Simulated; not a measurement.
# Cr2Cl4, r2SCANh: a self-consistent calculation at fixed positions

Program: an electronic-structure code (development build), plane waves with its own PAW datasets. The cell matches entry 9009085 of the Crystallography Open Database, at 1.001 times its volume per atom.

## Input

Lengths are in Å, energies in eV and positions fractional. Keys for the starting density, mixing and convergence are left out.

```yaml
crystal:
  lattice:
    - [5.97630658, 0.0, 0.0]
    - [0.0, 6.62655755, 0.0]
    - [0.0, 0.0, 3.48934673]
  atoms:
    - { symbol: Cr, position: [0.0, 0.0, 0.0], spin: 3.0 }
    - { symbol: Cr, position: [0.5, 0.5, 0.5], spin: -3.0 }
    - { symbol: Cl, position: [0.278, 0.362, 0.0] }
    - { symbol: Cl, position: [0.722, 0.638, 0.0] }
    - { symbol: Cl, position: [0.778, 0.138, 0.5] }
    - { symbol: Cl, position: [0.222, 0.862, 0.5] }
kpoints:
  mp_grid: { grid: [2, 2, 3], shift: [0, 0, 0] }
magnetization:
  spin_polarized: true
scf:
  occupations: { method: fermi_dirac }
hamiltonian:
  pseudopotentials: { kind: paw }
  xc: r2scanh
basis:
  ecutwfc: 500
```

## Result

The hybrid ran on the mesh above. Its free energy and density were then corrected to a 3×3×5 mesh, by adding the change that an r2SCAN run showed between the two meshes.

- Free energy: -11106.9152 eV per cell, -1851.1525 eV per atom (its zero depends on the PAW datasets)
- Valence electrons: 56
- k-points at the start of the run: 8
- Spin: collinear
- Total spin moment of the cell: about 0.0 μB

Electrons near each atom are the smooth valence density's integral over a sphere (radii in Å: Cr 1.40, Cl 1.28). The spheres may overlap, only waves up to 11 Å⁻¹ are summed, and the values aren't ionic charges. The spin moments are the program's own, from other spheres that don't overlap.

| Atom | Electrons | Spin moment, μB |
|---|---|---|
| Cr 1 | 13.07 | 3.43 |
| Cr 2 | 13.07 | -3.43 |
| Cl 3 | 6.31 | 0.03 |
| Cl 4 | 6.31 | 0.03 |
| Cl 5 | 6.31 | -0.03 |
| Cl 6 | 6.31 | -0.03 |

Long-wave Fourier components of the smooth valence density, as its integral over the cell times exp(-iG·r), in electrons:

| h k l | d, Å | Re | Im |
|---|---|---|---|
| 1 1 0 | 4.438 | 24.8 | 0.00 |
| 1 -1 0 | 4.438 | 24.8 | 0.00 |
| 0 2 0 | 3.313 | 17.3 | 0.00 |
| 0 1 1 | 3.087 | 9.50 | 0.00 |
| 0 1 -1 | 3.087 | 9.50 | 0.00 |
| 1 0 1 | 3.013 | 16.2 | 0.00 |
| 1 0 -1 | 3.013 | 16.2 | 0.00 |
| 2 0 0 | 2.988 | 5.69 | 0.00 |
| 1 2 0 | 2.898 | 12.9 | 0.00 |
| 1 -2 0 | 2.898 | -12.9 | 0.00 |
| 1 1 1 | 2.743 | -9.19 | 0.00 |
| 1 1 -1 | 2.743 | -9.19 | 0.00 |
| 1 -1 1 | 2.743 | 9.19 | 0.00 |
| 1 -1 -1 | 2.743 | 9.19 | 0.00 |

This state isn't known to be the ground state.
